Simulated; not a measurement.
# Na3SO4F, a composed functional: a self-consistent calculation at fixed positions

Program: an electronic-structure code (development build), plane waves with its own PAW datasets. The cell is strained, with displaced atoms. It was generated, and needn't be a real material.

## Input

Lengths are in Å, energies in eV and positions fractional. Keys for the starting density, mixing and convergence are left out.

```yaml
crystal:
  lattice:
    - [4.895988, -0.0964, -0.046664]
    - [-0.250142, 4.928023, 0.06914]
    - [-0.197282, -0.089053, 4.825299]
  atoms:
    - { symbol: Na, position: [0.502021, 0.504252, 0.999817] }
    - { symbol: Na, position: [0.996935, 0.499464, 0.50125] }
    - { symbol: Na, position: [0.501598, 0.001029, 0.502302] }
    - { symbol: S, position: [0.496245, 0.49127, 0.496349] }
    - { symbol: O, position: [0.31447, 0.321027, 0.309359] }
    - { symbol: O, position: [0.668876, 0.674338, 0.327594] }
    - { symbol: O, position: [0.324857, 0.670847, 0.678032] }
    - { symbol: O, position: [0.674678, 0.323884, 0.674572] }
    - { symbol: F, position: [0.005884, 0.010322, 0.996725] }
kpoints:
  mp_grid: { grid: [4, 4, 4], shift: [0.0, 0.0, 0.0] }
magnetization:
  spin_polarized: false
scf:
  occupations: { method: tetrahedron }
  lower_state_search: "off"
hamiltonian:
  pseudopotentials: { kind: paw }
  xc: { exchange: { rpbe: 0.64, b88: 0.36 }, correlation: pbe }
basis:
  ecutwfc: 420
```

## Result

- Free energy: -8455.7419 eV per cell, -939.5269 eV per atom (its zero depends on the PAW datasets)
- Valence electrons: 64
- k-points at the start of the run: 36
- Spin: not polarised

Electrons near each atom are the smooth valence density's integral over a sphere (radii in Å: Na 1.40, S 1.32, O 0.95, F 0.96). The spheres may overlap, only waves up to 11 Å⁻¹ are summed, and the values aren't ionic charges.

| Atom | Electrons |
|---|---|
| Na 1 | 9.50 |
| Na 2 | 9.34 |
| Na 3 | 9.27 |
| S 4 | 10.22 |
| O 5 | 6.04 |
| O 6 | 6.06 |
| O 7 | 5.95 |
| O 8 | 6.03 |
| F 9 | 6.64 |

Long-wave Fourier components of the smooth valence density, as its integral over the cell times exp(-iG·r), in electrons:

| h k l | d, Å | Re | Im |
|---|---|---|---|
| 0 1 0 | 4.923 | -15.0 | -0.63 |
| 1 0 0 | 4.879 | -14.8 | -0.28 |
| 0 0 1 | 4.824 | -14.4 | 0.13 |
| 1 -1 0 | 3.595 | 6.21 | 0.57 |
| 1 0 -1 | 3.520 | 6.12 | -0.78 |
| 0 1 -1 | 3.456 | 5.92 | -0.42 |
| 0 1 1 | 3.435 | 5.43 | -0.17 |
| 1 1 0 | 3.349 | 5.51 | -0.92 |
| 1 0 1 | 3.347 | 5.14 | -0.65 |
| 1 -1 -1 | 2.929 | 21.6 | 13.1 |
| 1 -1 1 | 2.838 | 21.8 | -12.2 |
| 1 1 -1 | 2.802 | 21.4 | -12.9 |
| 1 1 1 | 2.703 | 20.6 | 11.6 |
| 0 2 0 | 2.461 | 15.6 | -1.10 |

This state isn't known to be the ground state.
